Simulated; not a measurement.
# Ba2Ag2Se2, r2SCAN: a self-consistent calculation at fixed positions

Program: an electronic-structure code (development build), plane waves with its own PAW datasets. The cell is a known structure type with other elements put in, then strained and with its atoms displaced. It was generated, and needn't be a real material.

## Input

Lengths are in Å, energies in eV and positions fractional. Keys for the starting density, mixing and convergence are left out.

```yaml
crystal:
  lattice:
    - [4.540766, -0.034246, -0.002932]
    - [-0.034246, 4.587903, 0.024628]
    - [-0.00484, 0.040652, 7.517868]
  atoms:
    - { symbol: Ba, position: [0.316422, 0.260727, 0.196863] }
    - { symbol: Ba, position: [0.749957, 0.736872, 0.810926] }
    - { symbol: Ag, position: [0.320894, 0.231836, 0.695256] }
    - { symbol: Ag, position: [0.789334, 0.743375, 0.349797] }
    - { symbol: Se, position: [0.762924, 0.255146, 0.976446] }
    - { symbol: Se, position: [0.235837, 0.731802, 0.001826] }
kpoints:
  mp_grid: { grid: [4, 4, 3], shift: [0.0, 0.0, 0.5] }
magnetization:
  spin_polarized: false
scf:
  occupations: { method: fermi_dirac, width: 0.0114 }
  lower_state_search: "off"
hamiltonian:
  pseudopotentials: { kind: paw }
  xc: r2scan
basis:
  ecutwfc: 500
```

## Result

- Free energy: -38092.0768 eV per cell, -6348.6795 eV per atom (its zero depends on the PAW datasets)
- Energy extrapolated to zero smearing: -38092.0751 eV per cell
- Valence electrons: 90
- k-points at the start of the run: 26
- Spin: not polarised

Electrons near each atom are the smooth valence density's integral over a sphere (radii in Å: Ba 1.40, Ag 1.40, Se 1.40). The spheres may overlap, only waves up to 11 Å⁻¹ are summed, and the values aren't ionic charges.

| Atom | Electrons |
|---|---|
| Ba 1 | 7.66 |
| Ba 2 | 7.80 |
| Ag 3 | 17.92 |
| Ag 4 | 17.93 |
| Se 5 | 15.51 |
| Se 6 | 15.46 |

Long-wave Fourier components of the smooth valence density, as its integral over the cell times exp(-iG·r), in electrons:

| h k l | d, Å | Re | Im |
|---|---|---|---|
| 0 0 1 | 7.518 | 19.3 | 4.23 |
| 0 1 0 | 4.587 | -1.73 | 0.11 |
| 1 0 0 | 4.540 | -3.11 | 1.66 |
| 0 1 1 | 3.935 | 15.9 | -1.46 |
| 0 1 -1 | 3.897 | -20.5 | -5.39 |
| 1 0 -1 | 3.889 | -11.4 | 3.13 |
| 1 0 1 | 3.885 | 14.4 | -10.5 |
| 0 0 2 | 3.759 | 1.42 | 8.31 |
| 1 -1 0 | 3.252 | 8.74 | -11.7 |
| 1 1 0 | 3.203 | -10.1 | 9.50 |
| 1 -1 -1 | 2.994 | -32.7 | 5.77 |
| 1 -1 1 | 2.975 | -27.6 | 3.58 |
| 1 1 1 | 2.954 | 30.5 | -1.50 |
| 1 1 -1 | 2.940 | 30.1 | -1.43 |

This state isn't known to be the ground state.
